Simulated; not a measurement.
# Pd2InPr, PBE: a self-consistent calculation at fixed positions

Program: an electronic-structure code (development build), plane waves with its own PAW datasets. The cell is a known structure type with other elements put in, at an estimated volume. It was generated, and needn't be a real material.

## Input

Lengths are in Å, energies in eV and positions fractional. Keys for the starting density, mixing and convergence are left out.

```yaml
crystal:
  lattice:
    - [0.0, 3.391883, 3.391883]
    - [3.391883, 0.0, 3.391883]
    - [3.391883, 3.391883, 0.0]
  atoms:
    - { symbol: Pd, position: [0.25, 0.25, 0.25] }
    - { symbol: Pd, position: [0.75, 0.75, 0.75] }
    - { symbol: In, position: [0.0, 0.0, 0.0] }
    - { symbol: Pr, position: [0.5, 0.5, 0.5] }
kpoints:
  mp_grid: { grid: [5, 5, 5], shift: [0.0, 0.0, 0.0] }
magnetization:
  spin_polarized: true
  magnetic_field: 89.78
scf:
  occupations: { method: fermi_dirac, width: 0.1281 }
hamiltonian:
  pseudopotentials: { kind: paw }
  xc: pbe
basis:
  ecutwfc: 420
```

## Result

- Free energy: -26480.8917 eV per cell, -6620.2229 eV per atom (its zero depends on the PAW datasets)
- Energy extrapolated to zero smearing: -26480.6881 eV per cell
- Valence electrons: 62
- k-points at the start of the run: 63 (the crystal's symmetry wasn't imposed)
- Spin: collinear
- Total spin moment of the cell: about 2.1 μB

Electrons near each atom are the smooth valence density's integral over a sphere (radii in Å: Pd 1.40, In 1.40, Pr 1.40). The spheres may overlap, only waves up to 11 Å⁻¹ are summed, and the values aren't ionic charges. The spin moments are the program's own, from other spheres that don't overlap.

| Atom | Electrons | Spin moment, μB |
|---|---|---|
| Pd 1 | 17.32 | 0.00 |
| Pd 2 | 17.32 | 0.00 |
| In 3 | 11.56 | 0.01 |
| Pr 4 | 10.58 | 1.97 |

Long-wave Fourier components of the smooth valence density, as the integral over the cell of the density times exp(-iG·r), in electrons:

| h k l | d, Å | Re | Im |
|---|---|---|---|
| 0 1 0 | 3.917 | 1.53 | 0.00 |
| 1 0 0 | 3.917 | 1.53 | 0.00 |
| 0 0 1 | 3.917 | 1.53 | 0.00 |
| 1 1 1 | 3.917 | 1.53 | 0.00 |
| 1 1 0 | 3.392 | -10.6 | 0.00 |
| 0 1 1 | 3.392 | -10.6 | 0.00 |
| 1 0 1 | 3.392 | -10.6 | 0.00 |
| 1 -1 0 | 2.398 | 28.6 | 0.00 |
| 0 1 -1 | 2.398 | 28.6 | 0.00 |
| 1 0 -1 | 2.398 | 28.6 | 0.00 |
| 1 2 1 | 2.398 | 28.6 | 0.00 |
| 2 1 1 | 2.398 | 28.6 | 0.00 |
| 1 1 2 | 2.398 | 28.6 | 0.00 |
| 1 2 0 | 2.045 | 2.30 | 0.00 |

This state isn't known to be the ground state. An open f shell has many self-consistent states, and a run often ends in a higher one.
